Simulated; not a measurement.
# Te4B2, PBE: a self-consistent calculation at fixed positions

Program: an electronic-structure code (development build), plane waves with its own PAW datasets. The cell is a known structure type with other elements put in, then strained and with its atoms displaced. It was generated, and needn't be a real material.

## Input

Lengths are in Å, energies in eV and positions fractional. Keys for the starting density, mixing and convergence are left out.

```yaml
crystal:
  lattice:
    - [-3.520542, 3.505299, 2.916416]
    - [3.63274, -3.539708, 3.092543]
    - [3.384918, 3.404084, -2.957753]
  atoms:
    - { symbol: Te, position: [0.645551, 0.195518, 0.871288] }
    - { symbol: Te, position: [0.148464, 0.359609, 0.487475] }
    - { symbol: Te, position: [0.376189, 0.879431, 0.147799] }
    - { symbol: Te, position: [0.879197, 0.715161, 0.535318] }
    - { symbol: B, position: [0.289167, 0.231275, 0.979474] }
    - { symbol: B, position: [0.678838, 0.696677, 0.002562] }
kpoints:
  mp_grid: { grid: [4, 4, 4], shift: [0.5, 0.0, 0.5] }
magnetization:
  spin_polarized: false
scf:
  occupations: { method: fermi_dirac }
  lower_state_search: "off"
hamiltonian:
  pseudopotentials: { kind: paw }
  xc: pbe
basis:
  ecutwfc: 420
```

## Result

- Free energy: -28224.0728 eV per cell, -4704.0121 eV per atom (its zero depends on the PAW datasets)
- Energy extrapolated to zero smearing: -28224.0004 eV per cell
- Valence electrons: 70
- k-points at the start of the run: 32
- Spin: not polarised

Electrons near each atom are the smooth valence density's integral over a sphere (radii in Å: Te 1.40, B 1.15). The spheres may overlap, only waves up to 11 Å⁻¹ are summed, and the values aren't ionic charges.

| Atom | Electrons |
|---|---|
| Te 1 | 13.99 |
| Te 2 | 13.87 |
| Te 3 | 13.93 |
| Te 4 | 13.89 |
| B 5 | 2.24 |
| B 6 | 2.12 |

Long-wave Fourier components of the smooth valence density, as its integral over the cell times exp(-iG·r), in electrons:

| h k l | d, Å | Re | Im |
|---|---|---|---|
| 1 -1 0 | 5.017 | -11.0 | -3.28 |
| 0 0 1 | 4.827 | -4.36 | 1.04 |
| 0 1 0 | 4.648 | 2.15 | -0.75 |
| 0 1 -1 | 4.555 | 6.12 | -1.17 |
| 1 0 0 | 4.508 | -1.33 | -0.48 |
| 1 0 -1 | 4.478 | -11.3 | 0.09 |
| 1 -1 -1 | 3.505 | -23.0 | -6.48 |
| 1 -1 1 | 3.453 | -12.8 | -1.80 |
| 1 1 -1 | 3.003 | 32.2 | -9.23 |
| 1 -2 0 | 2.853 | -23.1 | -9.69 |
| 1 -2 1 | 2.817 | 23.6 | 7.77 |
| 0 1 1 | 2.771 | 21.3 | -6.62 |
| 2 -1 -1 | 2.763 | -18.0 | -2.18 |
| 2 -1 0 | 2.757 | 28.3 | 2.29 |

This state isn't known to be the ground state.
